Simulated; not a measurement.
# Cd6Lu2, PBE: a self-consistent calculation at fixed positions

Program: an electronic-structure code (development build), plane waves with its own PAW datasets. The cell is strained, with displaced atoms. It was generated, and needn't be a real material.

## Input

Lengths are in Å, energies in eV and positions fractional. Keys for the starting density, mixing and convergence are left out.

```yaml
crystal:
  lattice:
    - [3.578155, 5.269581, -0.00087]
    - [3.578299, -5.269679, 0.000369]
    - [0.000335, 0.000562, -4.78103]
  atoms:
    - { symbol: Cd, position: [0.308319, 0.10997, 0.764534] }
    - { symbol: Cd, position: [0.689357, 0.878091, 0.262398] }
    - { symbol: Cd, position: [0.1192, 0.317791, 0.25398] }
    - { symbol: Cd, position: [0.886307, 0.688099, 0.752643] }
    - { symbol: Lu, position: [0.36952, 0.626011, 0.741518] }
    - { symbol: Lu, position: [0.638733, 0.368142, 0.246635] }
    - { symbol: Cd, position: [0.831609, 0.174541, 0.757616] }
    - { symbol: Cd, position: [0.179039, 0.830498, 0.251746] }
kpoints:
  mp_grid: { grid: [3, 3, 4], shift: [0.0, 0.0, 0.0] }
magnetization:
  spin_polarized: false
scf:
  occupations: { method: cold, width: 0.0521 }
  lower_state_search: "off"
hamiltonian:
  pseudopotentials: { kind: paw }
  xc: pbe
basis:
  ecutwfc: 420
```

## Result

- Free energy: -78993.2541 eV per cell, -9874.1568 eV per atom (its zero depends on the PAW datasets)
- Energy extrapolated to zero smearing: -78993.2548 eV per cell
- Valence electrons: 170
- k-points at the start of the run: 19
- Spin: not polarised

Electrons near each atom are the smooth valence density's integral over a sphere (radii in Å: Cd 1.40, Lu 1.40). The spheres may overlap, only waves up to 11 Å⁻¹ are summed, and the values aren't ionic charges.

| Atom | Electrons |
|---|---|
| Cd 1 | 18.83 |
| Cd 2 | 18.82 |
| Cd 3 | 18.83 |
| Cd 4 | 18.83 |
| Lu 5 | 22.80 |
| Lu 6 | 22.80 |
| Cd 7 | 18.81 |
| Cd 8 | 18.81 |

Long-wave Fourier components of the smooth valence density, as its integral over the cell times exp(-iG·r), in electrons:

| h k l | d, Å | Re | Im |
|---|---|---|---|
| 0 1 0 | 5.921 | -1.41 | 0.42 |
| 1 0 0 | 5.920 | 0.46 | -0.34 |
| 1 -1 0 | 5.270 | -0.18 | 0.16 |
| 0 0 1 | 4.781 | 0.03 | -0.06 |
| 1 0 1 | 3.720 | 10.0 | 0.61 |
| 0 1 -1 | 3.720 | 9.49 | -3.29 |
| 0 1 1 | 3.720 | -7.54 | -2.62 |
| 1 0 -1 | 3.719 | -8.87 | -0.86 |
| 1 1 0 | 3.578 | 13.6 | -1.99 |
| 1 -1 1 | 3.541 | -5.93 | -2.34 |
| 1 -1 -1 | 3.541 | 5.23 | -4.90 |
| 1 -2 0 | 3.154 | -3.53 | -3.89 |
| 2 -1 0 | 3.154 | -3.10 | -0.32 |
| 0 2 0 | 2.960 | -31.8 | 1.32 |

This state isn't known to be the ground state.
